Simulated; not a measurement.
# CoFe, a composed functional: a self-consistent calculation at fixed positions

Program: an electronic-structure code (development build), plane waves with its own PAW datasets. The cell matches entry 9004229 of the Crystallography Open Database, at 0.994 times its volume per atom.

## Input

Lengths are in Å, energies in eV and positions fractional. Keys for the starting density, mixing and convergence are left out.

```yaml
crystal:
  lattice:
    - [2.851475, 0.0, 0.0]
    - [0.0, 2.851475, 0.0]
    - [0.0, 0.0, 2.851475]
  atoms:
    - { symbol: Co, position: [0.0, 0.0, 0.0] }
    - { symbol: Fe, position: [0.5, 0.5, 0.5] }
kpoints:
  mp_grid: { grid: [6, 6, 6], shift: [0.0, 0.0, 0.0] }
magnetization:
  spin_polarized: false
scf:
  occupations: { method: cold, width: 0.0596 }
  lower_state_search: "off"
hamiltonian:
  pseudopotentials: { kind: paw }
  xc:
    exchange: { pbe: { weight: 1.0, kappa: 0.614, mu: 0.223 } }
    correlation: lyp
basis:
  ecutwfc: 420
```

## Result

- Free energy: -9603.3287 eV per cell, -4801.6644 eV per atom (its zero depends on the PAW datasets)
- Energy extrapolated to zero smearing: -9603.3281 eV per cell
- Valence electrons: 33
- k-points at the start of the run: 20
- Spin: not polarised

Electrons near each atom are the smooth valence density's integral over a sphere (radii in Å: Co 1.39, Fe 1.40). The spheres may overlap, only waves up to 11 Å⁻¹ are summed, and the values aren't ionic charges.

| Atom | Electrons |
|---|---|
| Co 1 | 16.80 |
| Fe 2 | 15.89 |

Long-wave Fourier components of the smooth valence density, as its integral over the cell times exp(-iG·r), in electrons:

| h k l | d, Å | Re | Im |
|---|---|---|---|
| 0 0 1 | 2.852 | 1.17 | 0.00 |
| 0 1 0 | 2.852 | 1.17 | 0.00 |
| 1 0 0 | 2.852 | 1.17 | 0.00 |
| 0 1 1 | 2.016 | 18.0 | 0.00 |
| 0 1 -1 | 2.016 | 18.0 | 0.00 |
| 1 0 1 | 2.016 | 18.0 | 0.00 |
| 1 0 -1 | 2.016 | 18.0 | 0.00 |
| 1 1 0 | 2.016 | 18.0 | 0.00 |
| 1 -1 0 | 2.016 | 18.0 | 0.00 |
| 1 1 1 | 1.646 | 1.15 | 0.00 |
| 1 1 -1 | 1.646 | 1.15 | 0.00 |
| 1 -1 1 | 1.646 | 1.15 | 0.00 |
| 1 -1 -1 | 1.646 | 1.15 | 0.00 |
| 0 0 2 | 1.426 | 12.1 | 0.00 |

This state isn't known to be the ground state.
